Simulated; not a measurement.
# TiCs2Cl6, a composed functional: a self-consistent calculation at fixed positions

Program: an electronic-structure code (development build), plane waves with its own PAW datasets. The cell matches entry 1010194 of the Crystallography Open Database, at 0.979 times its volume per atom.

## Input

Lengths are in Å, energies in eV and positions fractional. Keys for the starting density, mixing and convergence are left out.

```yaml
crystal:
  lattice:
    - [0.0, 5.074148, 5.074148]
    - [5.074148, 0.0, 5.074148]
    - [5.074148, 5.074148, 0.0]
  atoms:
    - { symbol: Ti, position: [0.0, 0.0, 0.0], spin: 1.0 }
    - { symbol: Cs, position: [0.25, 0.25, 0.25] }
    - { symbol: Cs, position: [0.75, 0.75, 0.75] }
    - { symbol: Cl, position: [0.77, 0.23, 0.23] }
    - { symbol: Cl, position: [0.23, 0.77, 0.23] }
    - { symbol: Cl, position: [0.23, 0.77, 0.77] }
    - { symbol: Cl, position: [0.77, 0.23, 0.77] }
    - { symbol: Cl, position: [0.23, 0.23, 0.77] }
    - { symbol: Cl, position: [0.77, 0.77, 0.23] }
kpoints:
  mp_grid: { grid: [3, 3, 3], shift: [0.0, 0.0, 0.0] }
magnetization:
  spin_polarized: true
scf:
  occupations: { method: fermi_dirac }
hamiltonian:
  pseudopotentials: { kind: paw }
  xc: { exchange: pbe, correlation: lyp }
basis:
  ecutwfc: 420
```

## Result

- Free energy: -20334.5140 eV per cell, -2259.3904 eV per atom (its zero depends on the PAW datasets)
- Energy extrapolated to zero smearing: -20334.5140 eV per cell
- Valence electrons: 72
- k-points at the start of the run: 4
- Spin: collinear, with every site's spin moment under 0.01 μB

Electrons near each atom are the smooth valence density's integral over a sphere (radii in Å: Ti 1.40, Cs 1.40, Cl 1.28). The spheres may overlap, only waves up to 11 Å⁻¹ are summed, and the values aren't ionic charges.

| Atom | Electrons |
|---|---|
| Ti 1 | 11.12 |
| Cs 2 | 6.68 |
| Cs 3 | 6.68 |
| Cl 4 | 6.24 |
| Cl 5 | 6.24 |
| Cl 6 | 6.24 |
| Cl 7 | 6.24 |
| Cl 8 | 6.24 |
| Cl 9 | 6.24 |

Long-wave Fourier components of the smooth valence density, as its integral over the cell times exp(-iG·r), in electrons:

| h k l | d, Å | Re | Im |
|---|---|---|---|
| 0 0 1 | 5.859 | 14.5 | 0.00 |
| 0 1 0 | 5.859 | 14.5 | 0.00 |
| 1 0 0 | 5.859 | 14.5 | 0.00 |
| 1 1 1 | 5.859 | 14.5 | 0.00 |
| 0 1 1 | 5.074 | 9.32 | 0.00 |
| 1 0 1 | 5.074 | 9.32 | 0.00 |
| 1 1 0 | 5.074 | 9.32 | 0.00 |
| 1 -1 0 | 3.588 | 8.00 | 0.00 |
| 0 1 -1 | 3.588 | 8.00 | 0.00 |
| 1 0 -1 | 3.588 | 8.00 | 0.00 |
| 1 2 1 | 3.588 | 8.00 | 0.00 |
| 2 1 1 | 3.588 | 8.00 | 0.00 |
| 1 1 2 | 3.588 | 8.00 | 0.00 |
| 0 2 1 | 3.060 | 6.36 | 0.00 |

This state isn't known to be the ground state.
